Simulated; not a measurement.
# Yb2In4S8, PBE: a self-consistent calculation at fixed positions

Program: an electronic-structure code (development build), plane waves with its own PAW datasets. The cell is a known structure type with other elements put in, then strained and with its atoms displaced. It was generated, and needn't be a real material.

## Input

Lengths are in Å, energies in eV and positions fractional. Keys for the starting density, mixing and convergence are left out.

```yaml
crystal:
  lattice:
    - [0.075275, 5.352305, 5.398089]
    - [5.414797, 0.060869, 5.412494]
    - [5.450992, 5.402905, 0.024674]
  atoms:
    - { symbol: Yb, position: [0.024683, 0.986833, 0.005748] }
    - { symbol: Yb, position: [0.223344, 0.247707, 0.275333] }
    - { symbol: In, position: [0.638058, 0.658547, 0.57933] }
    - { symbol: In, position: [0.106991, 0.596575, 0.625375] }
    - { symbol: In, position: [0.658657, 0.632309, 0.105882] }
    - { symbol: In, position: [0.660647, 0.106283, 0.597792] }
    - { symbol: S, position: [0.409714, 0.397988, 0.408043] }
    - { symbol: S, position: [0.42653, 0.825459, 0.866963] }
    - { symbol: S, position: [0.382059, 0.403068, 0.839332] }
    - { symbol: S, position: [0.868383, 0.422027, 0.845336] }
    - { symbol: S, position: [0.821654, 0.441366, 0.354879] }
    - { symbol: S, position: [0.851456, 0.828977, 0.877257] }
    - { symbol: S, position: [0.436248, 0.836669, 0.384492] }
    - { symbol: S, position: [0.808286, 0.829593, 0.467197] }
kpoints:
  mp_grid: { grid: [3, 3, 3], shift: [0.5, 0.0, 0.5] }
magnetization:
  spin_polarized: false
scf:
  occupations: { method: fermi_dirac }
  lower_state_search: "off"
hamiltonian:
  pseudopotentials: { kind: paw }
  xc: pbe
basis:
  ecutwfc: 420
```

## Result

- Free energy: -57199.6122 eV per cell, -4085.6866 eV per atom (its zero depends on the PAW datasets)
- Energy extrapolated to zero smearing: -57199.5225 eV per cell
- Valence electrons: 148
- k-points at the start of the run: 14
- Spin: not polarised

Electrons near each atom are the smooth valence density's integral over a sphere (radii in Å: Yb 1.40, In 1.40, S 1.32). The spheres may overlap, only waves up to 11 Å⁻¹ are summed, and the values aren't ionic charges.

| Atom | Electrons |
|---|---|
| Yb 1 | 22.09 |
| Yb 2 | 22.13 |
| In 3 | 12.53 |
| In 4 | 11.75 |
| In 5 | 12.01 |
| In 6 | 11.59 |
| S 7 | 5.52 |
| S 8 | 5.53 |
| S 9 | 5.32 |
| S 10 | 5.61 |
| S 11 | 5.69 |
| S 12 | 5.67 |
| S 13 | 5.68 |
| S 14 | 6.20 |

Long-wave Fourier components of the smooth valence density, as the integral over the cell of the density times exp(-iG·r), in electrons:

| h k l | d, Å | Re | Im |
|---|---|---|---|
| 1 1 1 | 6.272 | 4.50 | -0.05 |
| 0 0 1 | 6.234 | -3.19 | -4.54 |
| 0 1 0 | 6.178 | 0.14 | 4.79 |
| 1 0 0 | 6.156 | 7.44 | 2.27 |
| 0 1 1 | 5.394 | -1.73 | 2.98 |
| 1 1 0 | 5.393 | -12.1 | -6.71 |
| 1 0 1 | 5.346 | 4.23 | -4.26 |
| 1 1 2 | 3.837 | 38.4 | -0.59 |
| 1 2 1 | 3.828 | 37.7 | 4.93 |
| 2 1 1 | 3.800 | 37.2 | -8.66 |
| 1 0 -1 | 3.800 | 37.0 | -3.79 |
| 0 1 -1 | 3.793 | 36.8 | 4.28 |
| 1 -1 0 | 3.759 | 38.7 | 2.52 |
| 1 2 2 | 3.276 | 26.9 | -31.9 |

This state isn't known to be the ground state.
